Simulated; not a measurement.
# Ge4Ca2Be4, a composed functional: a self-consistent calculation at fixed positions

Program: an electronic-structure code (development build), plane waves with its own PAW datasets. The cell matches entry 7222659 of the Crystallography Open Database, at 1.022 times its volume per atom.

## Input

Lengths are in Å, energies in eV and positions fractional. Keys for the starting density, mixing and convergence are left out.

```yaml
crystal:
  lattice:
    - [4.049739, 0.0, 0.0]
    - [0.0, 4.049739, 0.0]
    - [0.0, 0.0, 9.993387]
  atoms:
    - { symbol: Ge, position: [0.25, 0.25, 0.368] }
    - { symbol: Ge, position: [0.75, 0.75, 0.632] }
    - { symbol: Ca, position: [0.25, 0.25, 0.749] }
    - { symbol: Ca, position: [0.75, 0.75, 0.251] }
    - { symbol: Be, position: [0.25, 0.25, 0.108] }
    - { symbol: Be, position: [0.75, 0.75, 0.892] }
    - { symbol: Ge, position: [0.75, 0.25, 0.0] }
    - { symbol: Ge, position: [0.25, 0.75, 0.0] }
    - { symbol: Be, position: [0.75, 0.25, 0.5] }
    - { symbol: Be, position: [0.25, 0.75, 0.5] }
kpoints:
  mp_grid: { grid: [5, 5, 2], shift: [0.5, 0.5, 0.5] }
magnetization:
  spin_polarized: false
scf:
  occupations: { method: fermi_dirac, width: 0.11 }
  lower_state_search: "off"
hamiltonian:
  pseudopotentials: { kind: paw }
  xc: { exchange: r2scan, correlation: pbe }
basis:
  ecutwfc: 500
```

## Result

- Free energy: -21228.9438 eV per cell, -2122.8944 eV per atom (its zero depends on the PAW datasets)
- Energy extrapolated to zero smearing: -21228.9013 eV per cell
- Valence electrons: 84
- k-points at the start of the run: 6
- Spin: not polarised

Electrons near each atom are the smooth valence density's integral over a sphere (radii in Å: Ge 1.40, Ca 1.40, Be 1.31). The spheres may overlap, only waves up to 11 Å⁻¹ are summed, and the values aren't ionic charges.

| Atom | Electrons |
|---|---|
| Ge 1 | 13.13 |
| Ge 2 | 13.13 |
| Ca 3 | 8.43 |
| Ca 4 | 8.43 |
| Be 5 | 2.09 |
| Be 6 | 2.09 |
| Ge 7 | 13.20 |
| Ge 8 | 13.20 |
| Be 9 | 1.79 |
| Be 10 | 1.79 |

Long-wave Fourier components of the smooth valence density, as its integral over the cell times exp(-iG·r), in electrons:

| h k l | d, Å | Re | Im |
|---|---|---|---|
| 0 0 1 | 9.993 | 7.79 | 0.00 |
| 0 0 2 | 4.997 | 9.53 | 0.00 |
| 0 1 1 | 3.753 | -4.19 | 0.00 |
| 0 1 -1 | 3.753 | 4.19 | 0.00 |
| 1 0 1 | 3.753 | -4.19 | 0.00 |
| 1 0 -1 | 3.753 | 4.19 | 0.00 |
| 0 0 3 | 3.331 | 35.1 | 0.00 |
| 0 1 2 | 3.146 | 18.5 | 0.00 |
| 0 1 -2 | 3.146 | -18.5 | 0.00 |
| 1 0 2 | 3.146 | 18.5 | 0.00 |
| 1 0 -2 | 3.146 | -18.5 | 0.00 |
| 1 1 0 | 2.864 | -10.6 | 0.00 |
| 1 -1 0 | 2.864 | 10.6 | 0.00 |
| 1 1 1 | 2.753 | 29.5 | 0.00 |

This state isn't known to be the ground state.
